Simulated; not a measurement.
# Sn3Rh3Ho3, PBE: a self-consistent calculation at fixed positions

Program: an electronic-structure code (development build), plane waves with its own PAW datasets. The cell is a known structure type with other elements put in, at an estimated volume. It was generated, and needn't be a real material.

## Input

Lengths are in Å, energies in eV and positions fractional. Keys for the starting density, mixing and convergence are left out.

```yaml
crystal:
  lattice:
    - [7.49466197, 0.0, 0.0]
    - [-3.74733099, 6.49056804, 0.0]
    - [0.0, 0.0, 3.7026597]
  atoms:
    - { symbol: Sn, position: [0.2642, 0.0, 0.5], spin: 0.0 }
    - { symbol: Sn, position: [0.7358, 0.7358, 0.5], spin: 0.0 }
    - { symbol: Sn, position: [0.0, 0.2642, 0.5], spin: 0.0 }
    - { symbol: Rh, position: [0.6667, 0.3333, 0.5], spin: 1.0 }
    - { symbol: Rh, position: [0.3333, 0.6667, 0.5], spin: 1.0 }
    - { symbol: Ho, position: [0.59722, 0.0, 0.0], spin: 4.0 }
    - { symbol: Ho, position: [0.40278, 0.40278, 0.0], spin: 4.0 }
    - { symbol: Ho, position: [0.0, 0.59722, 0.0], spin: 4.0 }
    - { symbol: Rh, position: [0.0, 0.0, 0.0], spin: 1.0 }
kpoints:
  mp_grid: { grid: [3, 3, 5], shift: [0.0, 0.0, 0.0] }
magnetization:
  spin_polarized: true
scf:
  occupations: { method: fermi_dirac }
hamiltonian:
  pseudopotentials: { kind: paw }
  xc: pbe
basis:
  ecutwfc: 420
```

## Result

- Free energy: -71246.3633 eV per cell, -7916.2626 eV per atom (its zero depends on the PAW datasets)
- Energy extrapolated to zero smearing: -71246.1899 eV per cell
- Valence electrons: 156
- k-points at the start of the run: 23 (the crystal's symmetry wasn't imposed)
- Spin: collinear
- Total spin moment of the cell: about 11.3 μB

Electrons near each atom are the smooth valence density's integral over a sphere (radii in Å: Sn 1.40, Rh 1.40, Ho 1.40). The spheres may overlap, only waves up to 11 Å⁻¹ are summed, and the values aren't ionic charges. The spin moments are the program's own, from other spheres that don't overlap.

| Atom | Electrons | Spin moment, μB |
|---|---|---|
| Sn 1 | 12.47 | 0.00 |
| Sn 2 | 12.47 | 0.00 |
| Sn 3 | 12.47 | 0.00 |
| Rh 4 | 16.36 | 0.02 |
| Rh 5 | 16.35 | 0.02 |
| Ho 6 | 18.97 | 3.70 |
| Ho 7 | 18.97 | 3.70 |
| Ho 8 | 18.97 | 3.70 |
| Rh 9 | 16.47 | 0.03 |

Long-wave Fourier components of the smooth valence density, as its integral over the cell times exp(-iG·r), in electrons:

| h k l | d, Å | Re | Im |
|---|---|---|---|
| 0 1 0 | 6.491 | -1.91 | 0.00 |
| 1 -1 0 | 6.491 | -1.93 | 0.00 |
| 1 0 0 | 6.491 | -1.91 | 0.00 |
| 1 -2 0 | 3.747 | 6.53 | 11.3 |
| 1 1 0 | 3.747 | 6.53 | 11.3 |
| 2 -1 0 | 3.747 | 6.53 | -11.3 |
| 0 0 1 | 3.703 | 4.68 | 0.00 |
| 0 2 0 | 3.245 | 15.5 | 0.00 |
| 2 -2 0 | 3.245 | 15.5 | 0.00 |
| 2 0 0 | 3.245 | 15.5 | 0.00 |
| 0 1 1 | 3.216 | 6.69 | 0.00 |
| 0 1 -1 | 3.216 | 6.69 | 0.00 |
| 1 -1 1 | 3.216 | 6.70 | 0.00 |
| 1 -1 -1 | 3.216 | 6.70 | 0.00 |

This state isn't known to be the ground state. An open f shell has many self-consistent states, and a run often ends in a higher one.
